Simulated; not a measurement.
# N4La4, r2SCAN +U: a self-consistent calculation at fixed positions

Program: an electronic-structure code (development build), plane waves with its own PAW datasets. The cell is strained, with displaced atoms. It was generated, and needn't be a real material.

## Input

Lengths are in Å, energies in eV and positions fractional. Keys for the starting density, mixing and convergence are left out.

```yaml
crystal:
  lattice:
    - [-2.736531, 2.694893, 5.397945]
    - [2.68044, -2.666443, 5.355674]
    - [2.594857, 2.567039, -0.00691]
  atoms:
    - { symbol: "N", position: [0.260268, 0.246429, 0.012283] }
    - { symbol: "N", position: [0.262999, 0.721433, 0.472204] }
    - { symbol: "N", position: [0.747721, 0.236345, 0.549705] }
    - { symbol: "N", position: [0.750694, 0.755315, 0.97503] }
    - { symbol: La, position: [0.993548, 0.007602, 0.015003] }
    - { symbol: La, position: [0.001071, 0.488426, 0.484891] }
    - { symbol: La, position: [0.510721, 0.023006, 0.526686] }
    - { symbol: La, position: [0.484793, 0.500984, 0.998493] }
kpoints:
  mp_grid: { grid: [3, 3, 5], shift: [0.5, 0.0, 0.5] }
magnetization:
  spin_polarized: false
scf:
  occupations: { method: fermi_dirac }
  lower_state_search: "off"
hamiltonian:
  pseudopotentials: { kind: paw }
  xc: r2scan
  hubbard:
    projectors: all-electron-ortho-atomic
    sites: [{ species: La, l: f, u_eff: 2.79 }]
basis:
  ecutwfc: 500
```

## Result

- Free energy: -26608.5947 eV per cell, -3326.0743 eV per atom (its zero depends on the PAW datasets)
- Energy extrapolated to zero smearing: -26608.5916 eV per cell
- Valence electrons: 64
- k-points at the start of the run: 23
- Spin: not polarised

Electrons near each atom are the smooth valence density's integral over a sphere (radii in Å: N 1.02, La 1.40). The spheres may overlap, only waves up to 11 Å⁻¹ are summed, and the values aren't ionic charges.

| Atom | Electrons |
|---|---|
| N 1 | 4.80 |
| N 2 | 4.75 |
| N 3 | 4.82 |
| N 4 | 4.73 |
| La 5 | 8.22 |
| La 6 | 8.21 |
| La 7 | 8.28 |
| La 8 | 8.27 |

Eigenvalues of the Hubbard occupation matrices (for one spin):

- La 5 4f: 0.00 0.01 0.01 0.01 0.02 0.02 0.02
- La 6 4f: 0.00 0.01 0.01 0.01 0.02 0.02 0.02
- La 7 4f: 0.00 0.01 0.01 0.01 0.02 0.02 0.02
- La 8 4f: 0.00 0.01 0.01 0.01 0.02 0.02 0.02

Long-wave Fourier components of the smooth valence density, as its integral over the cell times exp(-iG·r), in electrons:

| h k l | d, Å | Re | Im |
|---|---|---|---|
| 1 0 0 | 6.250 | -0.75 | 0.07 |
| 0 1 0 | 6.185 | -0.26 | -2.15 |
| 1 1 0 | 5.377 | 0.10 | 3.08 |
| 1 -1 0 | 3.810 | 0.13 | 2.24 |
| 0 0 1 | 3.650 | 0.28 | 0.83 |
| 2 1 0 | 3.257 | -0.23 | -2.24 |
| 1 2 0 | 3.230 | -0.33 | 1.52 |
| 1 0 -1 | 3.167 | 2.83 | 1.08 |
| 0 1 1 | 3.152 | 1.56 | 1.55 |
| 1 0 1 | 3.137 | -2.65 | -1.97 |
| 0 1 -1 | 3.135 | -0.40 | -0.27 |
| 2 0 0 | 3.125 | 2.38 | 1.55 |
| 0 2 0 | 3.093 | 2.34 | -2.92 |
| 1 1 -1 | 3.025 | 2.34 | -0.23 |

This state isn't known to be the ground state.
